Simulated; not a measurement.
# NdBHSi, PBE: a self-consistent calculation at fixed positions

Program: an electronic-structure code (development build), plane waves with its own PAW datasets. The cell is a known structure type with other elements put in, at an estimated volume. It was generated, and needn't be a real material.

## Input

Lengths are in Å, energies in eV and positions fractional. Keys for the starting density, mixing and convergence are left out.

```yaml
crystal:
  lattice:
    - [1.957356, 3.390239, 0.0]
    - [-1.957356, 3.390239, 0.0]
    - [0.0, 0.0, 4.675951]
  atoms:
    - { symbol: Nd, position: [0.0, 0.0, 0.0] }
    - { symbol: B, position: [0.6667, 0.6666, 0.5494] }
    - { symbol: H, position: [0.6667, 0.6666, 0.9031] }
    - { symbol: Si, position: [0.3333, 0.3334, 0.4444] }
kpoints:
  mp_grid: { grid: [5, 5, 4], shift: [0.0, 0.0, 0.5] }
magnetization:
  spin_polarized: false
scf:
  occupations: { method: gaussian, width: 0.0127 }
  lower_state_search: "off"
hamiltonian:
  pseudopotentials: { kind: paw }
  xc: pbe
basis:
  ecutwfc: 420
```

## Result

- Free energy: -8137.5574 eV per cell, -2034.3893 eV per atom (its zero depends on the PAW datasets)
- Energy extrapolated to zero smearing: -8137.5556 eV per cell
- Valence electrons: 22
- k-points at the start of the run: 30
- Spin: not polarised

Electrons near each atom are the smooth valence density's integral over a sphere (radii in Å: Nd 1.40, B 1.15, H 0.66, Si 1.40). The spheres may overlap, only waves up to 11 Å⁻¹ are summed, and the values aren't ionic charges.

| Atom | Electrons |
|---|---|
| Nd 1 | 11.53 |
| B 2 | 2.47 |
| H 3 | 0.66 |
| Si 4 | 3.27 |

Long-wave Fourier components of the smooth valence density, as its integral over the cell times exp(-iG·r), in electrons:

| h k l | d, Å | Re | Im |
|---|---|---|---|
| 0 0 1 | 4.676 | 6.29 | 0.29 |
| 0 1 0 | 3.390 | 5.59 | 0.74 |
| 1 0 0 | 3.390 | 5.59 | 0.74 |
| 1 1 0 | 3.390 | 5.59 | -0.74 |
| 0 1 1 | 2.745 | 5.56 | -0.04 |
| 0 1 -1 | 2.745 | 7.27 | 0.31 |
| 1 0 1 | 2.745 | 5.56 | -0.04 |
| 1 0 -1 | 2.745 | 7.27 | 0.31 |
| 1 1 1 | 2.745 | 7.27 | -0.31 |
| 1 1 -1 | 2.745 | 5.56 | 0.04 |
| 0 0 2 | 2.338 | 5.49 | 0.22 |
| 1 2 0 | 1.957 | 3.76 | 0.00 |
| 1 -1 0 | 1.957 | 3.76 | 0.00 |
| 2 1 0 | 1.957 | 3.76 | 0.00 |

This state isn't known to be the ground state.
